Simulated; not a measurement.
# Co2Sb2S2H2Si2Ga2Ca2, a composed functional: a self-consistent calculation at fixed positions

Program: an electronic-structure code (development build), plane waves with its own PAW datasets. The cell is a stack of two films. It was generated, and needn't be a real material.

## Input

Lengths are in Å, energies in eV and positions fractional. Keys for the starting density, mixing and convergence are left out.

```yaml
crystal:
  lattice:
    - [3.808752, -0.078292, 0.014572]
    - [-0.097986, 4.87367, 0.029693]
    - [0.051589, 0.083996, 13.58783]
  atoms:
    - { symbol: Co, position: [0.686432, 0.981003, 0.186664] }
    - { symbol: Co, position: [0.1947, 0.452278, 0.397689] }
    - { symbol: Sb, position: [0.663446, 0.820688, 0.314904] }
    - { symbol: Sb, position: [0.234254, 0.723211, 0.120676] }
    - { symbol: S, position: [0.680877, 0.217613, 0.044798] }
    - { symbol: S, position: [0.181414, 0.293416, 0.231204] }
    - { symbol: H, position: [0.261234, 0.217134, 0.540422] }
    - { symbol: H, position: [0.773191, 0.282894, 0.823827] }
    - { symbol: Si, position: [0.836741, 0.774642, 0.461053] }
    - { symbol: Si, position: [0.295556, 0.743321, 0.738768] }
    - { symbol: Ga, position: [0.326441, 0.847749, 0.541259] }
    - { symbol: Ga, position: [0.830492, 0.878236, 0.83333] }
    - { symbol: Ca, position: [0.819801, 0.351929, 0.635951] }
    - { symbol: Ca, position: [0.309259, 0.340136, 0.927913] }
kpoints:
  mp_grid: { grid: [5, 4, 2], shift: [0.0, 0.5, 0.0] }
magnetization:
  spin_polarized: false
scf:
  occupations: { method: fermi_dirac }
  lower_state_search: "off"
hamiltonian:
  pseudopotentials: { kind: paw }
  xc:
    exchange: { pbe: { weight: 1.0, kappa: 0.839, mu: 0.1444 } }
    correlation: pbesol
basis:
  ecutwfc: 420
```

## Result

- Free energy: -37223.6920 eV per cell, -2658.8351 eV per atom (its zero depends on the PAW datasets)
- Energy extrapolated to zero smearing: -37223.5787 eV per cell
- Valence electrons: 132
- k-points at the start of the run: 20
- Spin: not polarised

Electrons near each atom are the smooth valence density's integral over a sphere (radii in Å: Co 1.39, Sb 1.40, S 1.32, H 0.66, Si 1.40, Ga 1.40, Ca 1.40). The spheres may overlap, only waves up to 11 Å⁻¹ are summed, and the values aren't ionic charges.

| Atom | Electrons |
|---|---|
| Co 1 | 18.04 |
| Co 2 | 16.49 |
| Sb 3 | 14.10 |
| Sb 4 | 13.19 |
| S 5 | 5.48 |
| S 6 | 5.30 |
| H 7 | 0.62 |
| H 8 | 0.61 |
| Si 9 | 4.15 |
| Si 10 | 3.29 |
| Ga 11 | 12.43 |
| Ga 12 | 12.09 |
| Ca 13 | 8.42 |
| Ca 14 | 8.75 |

Long-wave Fourier components of the smooth valence density, as its integral over the cell times exp(-iG·r), in electrons:

| h k l | d, Å | Re | Im |
|---|---|---|---|
| 0 0 1 | 13.587 | -3.89 | -26.4 |
| 0 0 2 | 6.793 | -7.19 | 0.41 |
| 0 1 0 | 4.870 | 9.35 | 18.8 |
| 0 1 1 | 4.603 | 19.9 | -9.29 |
| 0 1 -1 | 4.567 | 2.03 | -0.38 |
| 0 0 3 | 4.529 | -17.3 | 2.88 |
| 0 1 2 | 3.982 | -12.3 | -21.2 |
| 0 1 -2 | 3.935 | -17.7 | 5.90 |
| 1 0 0 | 3.806 | -4.05 | -2.03 |
| 1 0 1 | 3.673 | -4.72 | 19.3 |
| 1 0 -1 | 3.658 | 0.55 | 1.77 |
| 0 0 4 | 3.397 | -22.2 | -0.32 |
| 0 1 3 | 3.337 | -20.4 | -1.84 |
| 1 0 2 | 3.332 | 1.74 | -21.3 |

This state isn't known to be the ground state.
